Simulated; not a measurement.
# Ge2Y2Au2, a composed functional: a self-consistent calculation at fixed positions

Program: an electronic-structure code (development build), plane waves with its own PAW datasets. The cell is a known structure type with other elements put in, then strained and with its atoms displaced. It was generated, and needn't be a real material.

## Input

Lengths are in Å, energies in eV and positions fractional. Keys for the starting density, mixing and convergence are left out.

```yaml
crystal:
  lattice:
    - [4.072168, -0.029061, -0.045474]
    - [-2.061252, 3.846955, 0.001464]
    - [-0.080024, -0.043228, 7.61641]
  atoms:
    - { symbol: Ge, position: [0.347521, 0.63405, 0.762305] }
    - { symbol: Ge, position: [0.646187, 0.330476, 0.284915] }
    - { symbol: "Y", position: [0.989913, 0.987423, 0.005811] }
    - { symbol: "Y", position: [0.963679, 0.99972, 0.492613] }
    - { symbol: Au, position: [0.296159, 0.639095, 0.237742] }
    - { symbol: Au, position: [0.640685, 0.285352, 0.745948] }
kpoints:
  mp_grid: { grid: [3, 3, 2], shift: [0, 0, 0] }
magnetization:
  spin_polarized: false
scf:
  occupations: { method: fermi_dirac, width: 0.0454 }
hamiltonian:
  pseudopotentials: { kind: paw }
  xc: { exchange: pbe, correlation: pbe, exx: { coeff: 0.169 } }
basis:
  ecutwfc: 420
```

## Result

The hybrid ran on the mesh above. Its free energy and density were then corrected to a 5×5×3 mesh, by adding the change that a PBE run showed between the two meshes.

- Free energy: -42594.4462 eV per cell, -7099.0744 eV per atom (its zero depends on the PAW datasets)
- Valence electrons: 88
- k-points at the start of the run: 10
- Spin: not polarised

Electrons near each atom are the smooth valence density's integral over a sphere (radii in Å: Ge 1.40, Y 1.40, Au 1.40). The spheres may overlap, only waves up to 11 Å⁻¹ are summed, and the values aren't ionic charges.

| Atom | Electrons |
|---|---|
| Ge 1 | 13.38 |
| Ge 2 | 13.44 |
| Y 3 | 8.85 |
| Y 4 | 8.89 |
| Au 5 | 18.22 |
| Au 6 | 18.20 |

Long-wave Fourier components of the smooth valence density, as the integral over the cell of the density times exp(-iG·r), in electrons:

| h k l | d, Å | Re | Im |
|---|---|---|---|
| 0 0 1 | 7.615 | -0.94 | -0.47 |
| 0 1 0 | 3.832 | -11.4 | -3.82 |
| 0 0 2 | 3.807 | -35.1 | 3.66 |
| 1 -1 0 | 3.616 | -10.1 | 2.59 |
| 1 0 0 | 3.575 | -12.6 | -0.92 |
| 0 1 -1 | 3.439 | -6.08 | 1.23 |
| 0 1 1 | 3.407 | 5.91 | 7.16 |
| 1 -1 -1 | 3.284 | -0.93 | 2.12 |
| 1 0 -1 | 3.267 | 6.42 | 0.12 |
| 1 -1 1 | 3.249 | 1.92 | 2.92 |
| 1 0 1 | 3.206 | -4.36 | -9.09 |
| 0 1 -2 | 2.716 | 25.0 | 4.74 |
| 0 1 2 | 2.686 | 31.0 | 1.59 |
| 1 -1 -2 | 2.640 | 22.9 | -0.03 |

This state isn't known to be the ground state.
